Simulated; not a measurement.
# NPbCa3, a composed functional: a self-consistent calculation at fixed positions

Program: an electronic-structure code (development build), plane waves with its own PAW datasets. The cell is a crystal's, with a point defect. It was generated, and needn't be a real material.

## Input

Lengths are in Å, energies in eV and positions fractional. Keys for the starting density, mixing and convergence are left out.

```yaml
crystal:
  lattice:
    - [4.943352, -0.019296, -0.014255]
    - [-0.019296, 4.925786, -0.008156]
    - [-0.014255, -0.008156, 4.955457]
  atoms:
    - { symbol: "N", position: [0.514043, 0.491221, 0.517457] }
    - { symbol: Pb, position: [0.992741, 0.992079, 0.009833] }
    - { symbol: Ca, position: [0.961883, 0.518552, 0.488182] }
    - { symbol: Ca, position: [0.51719, 0.059754, 0.479508] }
    - { symbol: Ca, position: [0.46872, 0.54963, 0.974548] }
kpoints:
  mp_grid: { grid: [2, 2, 2], shift: [0, 0, 0] }
magnetization:
  spin_polarized: false
scf:
  occupations: { method: fermi_dirac, width: 0.0803 }
hamiltonian:
  pseudopotentials: { kind: paw }
  xc: { exchange: pbesol, correlation: pbesol, exx: { coeff: 0.341 } }
basis:
  ecutwfc: 420
```

## Result

The hybrid ran on the mesh above. Its free energy and density were then corrected to a 4×4×4 mesh, by adding the change that a PBEsol run showed between the two meshes.

- Free energy: -17609.6723 eV per cell, -3521.9345 eV per atom (its zero depends on the PAW datasets)
- Valence electrons: 49
- k-points at the start of the run: 8
- Spin: not polarised

Electrons near each atom are the smooth valence density's integral over a sphere (radii in Å: N 1.02, Pb 1.40, Ca 1.40). The spheres may overlap, only waves up to 11 Å⁻¹ are summed, and the values aren't ionic charges.

| Atom | Electrons |
|---|---|
| N 1 | 4.81 |
| Pb 2 | 12.14 |
| Ca 3 | 8.54 |
| Ca 4 | 8.61 |
| Ca 5 | 8.49 |

Long-wave Fourier components of the smooth valence density, as its integral over the cell times exp(-iG·r), in electrons:

| h k l | d, Å | Re | Im |
|---|---|---|---|
| 0 0 1 | 4.955 | -1.41 | -0.49 |
| 1 0 0 | 4.943 | -1.42 | 2.08 |
| 0 1 0 | 4.926 | -1.47 | 0.71 |
| 1 0 -1 | 3.510 | 6.38 | -1.72 |
| 1 -1 0 | 3.503 | 6.25 | -1.44 |
| 0 1 -1 | 3.499 | 7.79 | 6.35 |
| 1 0 1 | 3.490 | 7.09 | -4.94 |
| 0 1 1 | 3.488 | 6.68 | 1.89 |
| 1 1 0 | 3.476 | 7.10 | 2.12 |
| 1 -1 -1 | 2.863 | 19.1 | 4.59 |
| 1 -1 1 | 2.858 | 17.8 | 8.05 |
| 1 1 -1 | 2.854 | 18.5 | -3.45 |
| 1 1 1 | 2.837 | 19.2 | 0.15 |
| 0 0 2 | 2.478 | 22.3 | 1.97 |

This state isn't known to be the ground state.
